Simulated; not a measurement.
# Tm2Cl2N2, PBE: a self-consistent calculation at fixed positions

Program: an electronic-structure code (development build), plane waves with its own PAW datasets. The cell is disordered. It was generated, and needn't be a real material.

## Input

Lengths are in Å, energies in eV and positions fractional. Keys for the starting density, mixing and convergence are left out.

```yaml
crystal:
  lattice:
    - [4.393388, -0.75553, -1.162718]
    - [0.239549, 4.832774, 0.505113]
    - [0.168746, -0.519721, 5.5674]
  atoms:
    - { symbol: Tm, position: [0.337145, 0.075516, 0.163619] }
    - { symbol: Tm, position: [0.932573, 0.988611, 0.595558] }
    - { symbol: Cl, position: [0.542041, 0.320303, 0.751423] }
    - { symbol: Cl, position: [0.871307, 0.51941, 0.26153] }
    - { symbol: "N", position: [0.756307, 0.834191, 0.006761] }
    - { symbol: "N", position: [0.396204, 0.707189, 0.710019] }
kpoints:
  mp_grid: { grid: [4, 4, 4], shift: [0.0, 0.0, 0.5] }
magnetization:
  spin_polarized: false
scf:
  occupations: { method: fermi_dirac }
  lower_state_search: "off"
hamiltonian:
  pseudopotentials: { kind: paw }
  xc: pbe
basis:
  ecutwfc: 420
```

## Result

- Free energy: -28749.0135 eV per cell, -4791.5022 eV per atom (its zero depends on the PAW datasets)
- Energy extrapolated to zero smearing: -28748.6456 eV per cell
- Valence electrons: 70
- k-points at the start of the run: 32
- Spin: not polarised

Electrons near each atom are the smooth valence density's integral over a sphere (radii in Å: Tm 1.40, Cl 1.28, N 1.02). The spheres may overlap, only waves up to 11 Å⁻¹ are summed, and the values aren't ionic charges.

| Atom | Electrons |
|---|---|
| Tm 1 | 20.78 |
| Tm 2 | 20.81 |
| Cl 3 | 6.22 |
| Cl 4 | 6.22 |
| N 5 | 4.45 |
| N 6 | 4.39 |

Long-wave Fourier components of the smooth valence density, as its integral over the cell times exp(-iG·r), in electrons:

| h k l | d, Å | Re | Im |
|---|---|---|---|
| 0 0 1 | 5.472 | -3.13 | -1.59 |
| 0 1 0 | 4.815 | 29.9 | -3.59 |
| 1 0 0 | 4.461 | 2.82 | -1.53 |
| 1 0 -1 | 3.874 | -5.04 | -16.0 |
| 0 1 -1 | 3.647 | 2.83 | -0.83 |
| 0 1 1 | 3.584 | -10.3 | -4.83 |
| 1 -1 0 | 3.533 | 14.8 | -13.5 |
| 1 -1 -1 | 3.197 | 9.78 | -23.2 |
| 1 0 1 | 3.152 | -27.5 | -1.98 |
| 1 1 0 | 3.062 | -0.15 | -0.44 |
| 1 1 -1 | 2.866 | -7.33 | -33.8 |
| 1 -1 1 | 2.782 | -27.0 | -1.15 |
| 0 0 2 | 2.736 | -7.01 | -28.5 |
| 1 0 -2 | 2.583 | 17.3 | 13.8 |

This state isn't known to be the ground state.
